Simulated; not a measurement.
# H10Hf6, a composed functional: a self-consistent calculation at fixed positions

Program: an electronic-structure code (development build), plane waves with its own PAW datasets. The cell is a known structure type with other elements put in, at an estimated volume, with no exact symmetry. It was generated, and needn't be a real material.

## Input

Lengths are in Å, energies in eV and positions fractional. Keys for the starting density, mixing and convergence are left out.

```yaml
crystal:
  lattice:
    - [4.9644116, -0.03366821, -0.05004016]
    - [-0.06474124, 9.71727756, 0.12611012]
    - [-0.038113, 0.04995029, 3.8104662]
  atoms:
    - { symbol: H, position: [0.30451, 0.379998, 0.507976] }
    - { symbol: H, position: [0.698059, 0.614243, 0.500631] }
    - { symbol: H, position: [0.800226, 0.114243, 0.500909] }
    - { symbol: H, position: [0.190741, 0.883259, 0.508059] }
    - { symbol: Hf, position: [0.003126, 0.998692, 0.006093] }
    - { symbol: Hf, position: [0.506855, 0.497422, 0.002309] }
    - { symbol: Hf, position: [0.355834, 0.132152, 0.508094] }
    - { symbol: Hf, position: [0.643873, 0.873419, 0.492652] }
    - { symbol: Hf, position: [0.851536, 0.369288, 0.508384] }
    - { symbol: Hf, position: [0.148705, 0.62951, 0.506651] }
    - { symbol: H, position: [0.00158, 0.499978, 0.993715] }
    - { symbol: H, position: [0.49968, 0.999011, 0.99875] }
    - { symbol: H, position: [0.117516, 0.230807, 0.001194] }
    - { symbol: H, position: [0.882106, 0.773218, 0.010139] }
    - { symbol: H, position: [0.621273, 0.270233, 0.996515] }
    - { symbol: H, position: [0.383011, 0.728519, 0.007287] }
kpoints:
  mp_grid: { grid: [4, 2, 5], shift: [0.0, 0.0, 0.5] }
magnetization:
  spin_polarized: false
scf:
  occupations: { method: fermi_dirac }
  lower_state_search: "off"
hamiltonian:
  pseudopotentials: { kind: paw }
  xc: { exchange: { rpbe: 0.16, pbe: 0.84 }, correlation: lda }
basis:
  ecutwfc: 420
```

## Result

- Free energy: -95004.4083 eV per cell, -5937.7755 eV per atom (its zero depends on the PAW datasets)
- Energy extrapolated to zero smearing: -95004.2837 eV per cell
- Valence electrons: 166
- k-points at the start of the run: 22
- Spin: not polarised

Electrons near each atom are the smooth valence density's integral over a sphere (radii in Å: H 0.66, Hf 1.40). The spheres may overlap, only waves up to 11 Å⁻¹ are summed, and the values aren't ionic charges.

| Atom | Electrons |
|---|---|
| H 1 | 0.64 |
| H 2 | 0.64 |
| H 3 | 0.64 |
| H 4 | 0.64 |
| Hf 5 | 24.11 |
| Hf 6 | 24.10 |
| Hf 7 | 23.99 |
| Hf 8 | 23.99 |
| Hf 9 | 24.01 |
| Hf 10 | 23.96 |
| H 11 | 0.64 |
| H 12 | 0.64 |
| H 13 | 0.63 |
| H 14 | 0.63 |
| H 15 | 0.63 |
| H 16 | 0.63 |

Long-wave Fourier components of the smooth valence density, as its integral over the cell times exp(-iG·r), in electrons:

| h k l | d, Å | Re | Im |
|---|---|---|---|
| 0 1 0 | 9.714 | 0.19 | -0.94 |
| 1 0 0 | 4.963 | -0.97 | 0.51 |
| 0 2 0 | 4.857 | 37.5 | 1.20 |
| 1 -1 0 | 4.443 | 6.01 | -1.56 |
| 1 1 0 | 4.397 | 7.31 | -0.05 |
| 0 0 1 | 3.809 | -38.2 | 0.98 |
| 0 1 1 | 3.578 | 1.48 | -1.28 |
| 0 1 -1 | 3.515 | -1.74 | 2.12 |
| 1 -2 0 | 3.494 | 58.4 | 1.61 |
| 1 2 0 | 3.449 | -58.3 | 1.03 |
| 0 3 0 | 3.238 | 0.40 | 1.41 |
| 1 0 -1 | 3.051 | -0.46 | -0.08 |
| 0 2 1 | 3.036 | 38.8 | -0.15 |
| 1 0 1 | 2.993 | 2.06 | 0.95 |

This state isn't known to be the ground state.
